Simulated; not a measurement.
# Li2Nd2O4, r2SCAN +U: a self-consistent calculation at fixed positions

Program: an electronic-structure code (development build), plane waves with its own PAW datasets. The cell is a known structure type with other elements put in, at an estimated volume. It was generated, and needn't be a real material.

## Input

Lengths are in Å, energies in eV and positions fractional. Keys for the starting density, mixing and convergence are left out.

```yaml
crystal:
  lattice:
    - [1.63637348, 2.83427829, 0.0]
    - [-1.63637348, 2.83427829, 0.0]
    - [-3.27274696, 1.88951289, 10.69865459]
  atoms:
    - { symbol: Li, position: [0.5, 0.0, 0.25] }
    - { symbol: Li, position: [0.5, 0.0, 0.75] }
    - { symbol: Nd, position: [0.0, 0.0, 0.0] }
    - { symbol: Nd, position: [0.0, 0.0, 0.5] }
    - { symbol: O, position: [0.264, 0.472, 0.396] }
    - { symbol: O, position: [0.264, 0.472, 0.896] }
    - { symbol: O, position: [0.736, 0.528, 0.104] }
    - { symbol: O, position: [0.736, 0.528, 0.604] }
kpoints:
  mp_grid: { grid: [6, 7, 2], shift: [0.0, 0.0, 0.5] }
magnetization:
  spin_polarized: true
scf:
  occupations: { method: fermi_dirac }
hamiltonian:
  pseudopotentials: { kind: paw }
  xc: r2scan
  hubbard:
    projectors: all-electron-ortho-atomic
    sites: [{ species: Nd, l: f, u_eff: 5.12 }]
basis:
  ecutwfc: 500
```

## Result

- Free energy: -17384.0290 eV per cell, -2173.0036 eV per atom (its zero depends on the PAW datasets)
- Energy extrapolated to zero smearing: -17384.0290 eV per cell
- Valence electrons: 58
- k-points at the start of the run: 42
- Spin: collinear
- Total spin moment of the cell: about 6.0 μB

Electrons near each atom are the smooth valence density's integral over a sphere (radii in Å: Li 1.40, Nd 1.40, O 0.95). The spheres may overlap, only waves up to 11 Å⁻¹ are summed, and the values aren't ionic charges. The spin moments are the program's own, from other spheres that don't overlap.

| Atom | Electrons | Spin moment, μB |
|---|---|---|
| Li 1 | 2.54 | 0.00 |
| Li 2 | 2.54 | 0.00 |
| Nd 3 | 12.11 | 2.84 |
| Nd 4 | 12.11 | 2.84 |
| O 5 | 5.82 | -0.02 |
| O 6 | 5.82 | -0.02 |
| O 7 | 5.82 | -0.02 |
| O 8 | 5.82 | -0.02 |

Long-wave Fourier components of the smooth valence density, as the integral over the cell of the density times exp(-iG·r), in electrons:

| h k l | d, Å | Re | Im |
|---|---|---|---|
| 0 0 2 | 5.349 | 22.4 | 0.00 |
| 0 1 2 | 2.791 | 6.97 | 0.00 |
| 1 0 0 | 2.791 | 6.97 | 0.00 |
| 1 1 0 | 2.791 | 6.97 | 0.00 |
| 0 0 4 | 2.675 | 0.18 | 0.00 |
| 1 0 -2 | 2.672 | -1.90 | 0.00 |
| 1 1 2 | 2.672 | -1.90 | 0.00 |
| 0 1 0 | 2.672 | -1.90 | 0.00 |
| 0 1 4 | 2.315 | 26.0 | 0.00 |
| 1 1 -2 | 2.315 | 26.0 | 0.00 |
| 1 0 2 | 2.315 | 26.0 | 0.00 |
| 1 0 -4 | 2.124 | -1.42 | 0.00 |
| 1 1 4 | 2.124 | -1.42 | 0.00 |
| 0 1 -2 | 2.124 | -1.42 | 0.00 |

This state isn't known to be the ground state. An open f shell has many self-consistent states, and a run often ends in a higher one.
